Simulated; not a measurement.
# BaCe2NiO5, PBE: a self-consistent calculation at fixed positions

Program: an electronic-structure code (development build), plane waves with its own PAW datasets. The cell is a known structure type with other elements put in, at an estimated volume. It was generated, and needn't be a real material.

## Input

Lengths are in Å, energies in eV and positions fractional. Keys for the starting density, mixing and convergence are left out.

```yaml
crystal:
  lattice:
    - [0.0, 5.8925818, 0.0]
    - [3.82653018, 0.0, 0.0]
    - [1.91326458, 2.9462909, -5.7936926]
  atoms:
    - { symbol: Ba, position: [0.0, 0.0, 0.0] }
    - { symbol: Ce, position: [0.7027, 0.2027, 0.5946] }
    - { symbol: Ce, position: [0.2973, 0.7973, 0.4054] }
    - { symbol: Ni, position: [0.5, 0.5, 0.0] }
    - { symbol: O, position: [0.112, 0.354, 0.292] }
    - { symbol: O, position: [0.596, 0.354, 0.292] }
    - { symbol: O, position: [0.888, 0.646, 0.708] }
    - { symbol: O, position: [0.404, 0.646, 0.708] }
    - { symbol: O, position: [0.5, 0.0, 0.0] }
kpoints:
  mp_grid: { grid: [4, 5, 3], shift: [0.0, 0.0, 0.0] }
magnetization:
  spin_polarized: true
scf:
  occupations: { method: gaussian, width: 0.156 }
hamiltonian:
  pseudopotentials: { kind: paw }
  xc: pbe
basis:
  ecutwfc: 420
```

## Result

- Free energy: -27788.5734 eV per cell, -3087.6193 eV per atom (its zero depends on the PAW datasets)
- Energy extrapolated to zero smearing: -27788.5128 eV per cell
- Valence electrons: 82
- k-points at the start of the run: 31
- Spin: collinear
- Total spin moment of the cell: about 0.0 μB

Electrons near each atom are the smooth valence density's integral over a sphere (radii in Å: Ba 1.40, Ce 1.40, Ni 1.38, O 0.95). The spheres may overlap, only waves up to 11 Å⁻¹ are summed, and the values aren't ionic charges. The spin moments are the program's own, from other spheres that don't overlap.

| Atom | Electrons | Spin moment, μB |
|---|---|---|
| Ba 1 | 7.37 | -0.03 |
| Ce 2 | 9.49 | -0.58 |
| Ce 3 | 9.49 | -0.58 |
| Ni 4 | 17.94 | 1.16 |
| O 5 | 5.65 | 0.07 |
| O 6 | 5.65 | 0.07 |
| O 7 | 5.65 | 0.07 |
| O 8 | 5.65 | 0.07 |
| O 9 | 5.76 | 0.07 |

Long-wave Fourier components of the smooth valence density, as its integral over the cell times exp(-iG·r), in electrons:

| h k l | d, Å | Re | Im |
|---|---|---|---|
| 0 0 1 | 5.794 | 8.52 | 0.00 |
| 1 0 0 | 5.252 | -20.7 | 0.00 |
| 1 0 1 | 5.252 | -20.7 | 0.00 |
| 0 1 0 | 3.634 | -13.7 | 0.00 |
| 0 1 1 | 3.634 | -13.7 | 0.00 |
| 1 0 -1 | 3.230 | -5.85 | 0.00 |
| 1 0 2 | 3.230 | -5.85 | 0.00 |
| 1 -1 0 | 3.209 | 3.67 | 0.00 |
| 1 1 1 | 3.209 | 3.67 | 0.00 |
| 2 0 1 | 2.946 | 12.3 | 0.00 |
| 0 0 2 | 2.897 | 8.95 | 0.00 |
| 1 1 0 | 2.807 | 18.4 | 0.00 |
| 1 -1 1 | 2.807 | 18.4 | 0.00 |
| 1 -1 -1 | 2.807 | 18.4 | 0.00 |

This state isn't known to be the ground state. An open f shell has many self-consistent states, and a run often ends in a higher one.
